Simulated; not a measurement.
# Cu4Ce2, r2SCAN: a self-consistent calculation at fixed positions

Program: an electronic-structure code (development build), plane waves with its own PAW datasets. The cell matches entry 2310301 of the Crystallography Open Database, at 1.020 times its volume per atom.

## Input

Lengths are in Å, energies in eV and positions fractional. Keys for the starting density, mixing and convergence are left out.

```yaml
crystal:
  lattice:
    - [-2.22936767, 3.54786502, 3.79445422]
    - [2.22936767, -3.54786502, 3.79445422]
    - [2.22936767, 3.54786502, -3.79445422]
  atoms:
    - { symbol: Cu, position: [0.2158, 0.1648, 0.051], spin: 1.0 }
    - { symbol: Cu, position: [0.6138, 0.1648, 0.449], spin: 1.0 }
    - { symbol: Cu, position: [0.7842, 0.8352, 0.949], spin: 1.0 }
    - { symbol: Cu, position: [0.3862, 0.8352, 0.551], spin: 1.0 }
    - { symbol: Ce, position: [0.7877, 0.5377, 0.25], spin: 1.0 }
    - { symbol: Ce, position: [0.2123, 0.4623, 0.75], spin: 1.0 }
kpoints:
  mp_grid: { grid: [4, 5, 5], shift: [0.0, 0.5, 0.5] }
magnetization:
  spin_polarized: true
scf:
  occupations: { method: gaussian, width: 0.1161 }
hamiltonian:
  pseudopotentials: { kind: paw }
  xc: r2scan
basis:
  ecutwfc: 500
```

## Result

- Free energy: -39705.1354 eV per cell, -6617.5226 eV per atom (its zero depends on the PAW datasets)
- Energy extrapolated to zero smearing: -39705.1179 eV per cell
- Valence electrons: 100
- k-points at the start of the run: 51 (the crystal's symmetry wasn't imposed)
- Spin: collinear
- Total spin moment of the cell: about 2.4 μB

Electrons near each atom are the smooth valence density's integral over a sphere (radii in Å: Cu 1.40, Ce 1.40). The spheres may overlap, only waves up to 11 Å⁻¹ are summed, and the values aren't ionic charges. The spin moments are the program's own, from other spheres that don't overlap.

| Atom | Electrons | Spin moment, μB |
|---|---|---|
| Cu 1 | 18.52 | 0.00 |
| Cu 2 | 18.52 | 0.00 |
| Cu 3 | 18.52 | 0.00 |
| Cu 4 | 18.52 | 0.00 |
| Ce 5 | 9.38 | 1.01 |
| Ce 6 | 9.38 | 1.01 |

Long-wave Fourier components of the smooth valence density, as its integral over the cell times exp(-iG·r), in electrons:

| h k l | d, Å | Re | Im |
|---|---|---|---|
| 0 1 -1 | 5.183 | 14.8 | 0.00 |
| 1 0 0 | 5.183 | -14.8 | 0.00 |
| 0 1 0 | 3.844 | 20.3 | 0.00 |
| 1 0 -1 | 3.844 | 20.3 | 0.00 |
| 1 1 -1 | 3.795 | -19.4 | 0.00 |
| 1 -1 1 | 3.548 | 38.5 | 0.00 |
| 0 2 -1 | 2.676 | 18.5 | 0.01 |
| 1 1 0 | 2.676 | -18.5 | 0.01 |
| 1 1 -2 | 2.676 | 18.5 | 0.01 |
| 2 0 -1 | 2.676 | -18.5 | 0.01 |
| 1 0 1 | 2.607 | 29.0 | 0.00 |
| 1 -2 1 | 2.607 | 29.0 | 0.00 |
| 2 -1 0 | 2.607 | 29.0 | 0.01 |
| 0 1 -2 | 2.607 | 29.0 | 0.00 |

This state isn't known to be the ground state. An open f shell has many self-consistent states, and a run often ends in a higher one.
